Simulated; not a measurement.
# O6Si2La2, a composed functional: a self-consistent calculation at fixed positions

Program: an electronic-structure code (development build), plane waves with its own PAW datasets. The cell is a known structure type with other elements put in, then strained and with its atoms displaced. It was generated, and needn't be a real material.

## Input

Lengths are in Å, energies in eV and positions fractional. Keys for the starting density, mixing and convergence are left out.

```yaml
crystal:
  lattice:
    - [6.698937, -0.188806, -0.050605]
    - [-0.151211, 5.220105, 0.118528]
    - [-1.388745, 0.131119, 4.200659]
  atoms:
    - { symbol: O, position: [0.376362, 0.246744, 0.314587] }
    - { symbol: O, position: [0.618647, 0.752763, 0.684238] }
    - { symbol: Si, position: [0.25848, 0.25076, 0.001707] }
    - { symbol: Si, position: [0.743548, 0.751847, 0.00319] }
    - { symbol: La, position: [0.771451, 0.257561, 0.613202] }
    - { symbol: La, position: [0.224186, 0.750285, 0.382031] }
    - { symbol: O, position: [0.168088, 0.020925, 0.8335] }
    - { symbol: O, position: [0.825024, 0.518351, 0.157431] }
    - { symbol: O, position: [0.828636, 0.982566, 0.159878] }
    - { symbol: O, position: [0.177914, 0.487618, 0.844056] }
kpoints:
  mp_grid: { grid: [3, 4, 4], shift: [0.5, 0.5, 0.0] }
magnetization:
  spin_polarized: false
scf:
  occupations: { method: fermi_dirac, width: 0.0652 }
  lower_state_search: "off"
hamiltonian:
  pseudopotentials: { kind: paw }
  xc: { exchange: r2scan, correlation: pbesol }
basis:
  ecutwfc: 500
```

## Result

- Free energy: -17257.8382 eV per cell, -1725.7838 eV per atom (its zero depends on the PAW datasets)
- Energy extrapolated to zero smearing: -17257.7933 eV per cell
- Valence electrons: 66
- k-points at the start of the run: 24
- Spin: not polarised

Electrons near each atom are the smooth valence density's integral over a sphere (radii in Å: O 0.95, Si 1.40, La 1.40). The spheres may overlap, only waves up to 11 Å⁻¹ are summed, and the values aren't ionic charges.

| Atom | Electrons |
|---|---|
| O 1 | 6.09 |
| O 2 | 6.05 |
| Si 3 | 9.85 |
| Si 4 | 9.89 |
| La 5 | 8.09 |
| La 6 | 8.09 |
| O 7 | 6.00 |
| O 8 | 6.06 |
| O 9 | 6.02 |
| O 10 | 6.03 |

Long-wave Fourier components of the smooth valence density, as its integral over the cell times exp(-iG·r), in electrons:

| h k l | d, Å | Re | Im |
|---|---|---|---|
| 1 0 0 | 6.341 | 4.46 | -0.09 |
| 0 1 0 | 5.210 | -0.10 | 0.08 |
| 0 0 1 | 4.187 | 1.92 | -0.12 |
| 1 0 -1 | 4.157 | 5.55 | 0.19 |
| 1 -1 0 | 4.107 | 1.24 | -0.27 |
| 1 1 0 | 3.949 | -0.98 | -0.03 |
| 1 -1 -1 | 3.367 | 16.3 | 0.35 |
| 0 1 1 | 3.337 | -1.07 | 0.05 |
| 0 1 -1 | 3.195 | 0.83 | 0.17 |
| 2 0 0 | 3.170 | -20.8 | -0.18 |
| 1 1 -1 | 3.144 | -14.8 | 0.18 |
| 1 0 1 | 3.072 | 8.84 | -0.08 |
| 2 0 -1 | 3.037 | -21.7 | -0.03 |
| 2 -1 0 | 2.758 | -8.51 | -0.46 |

This state isn't known to be the ground state.
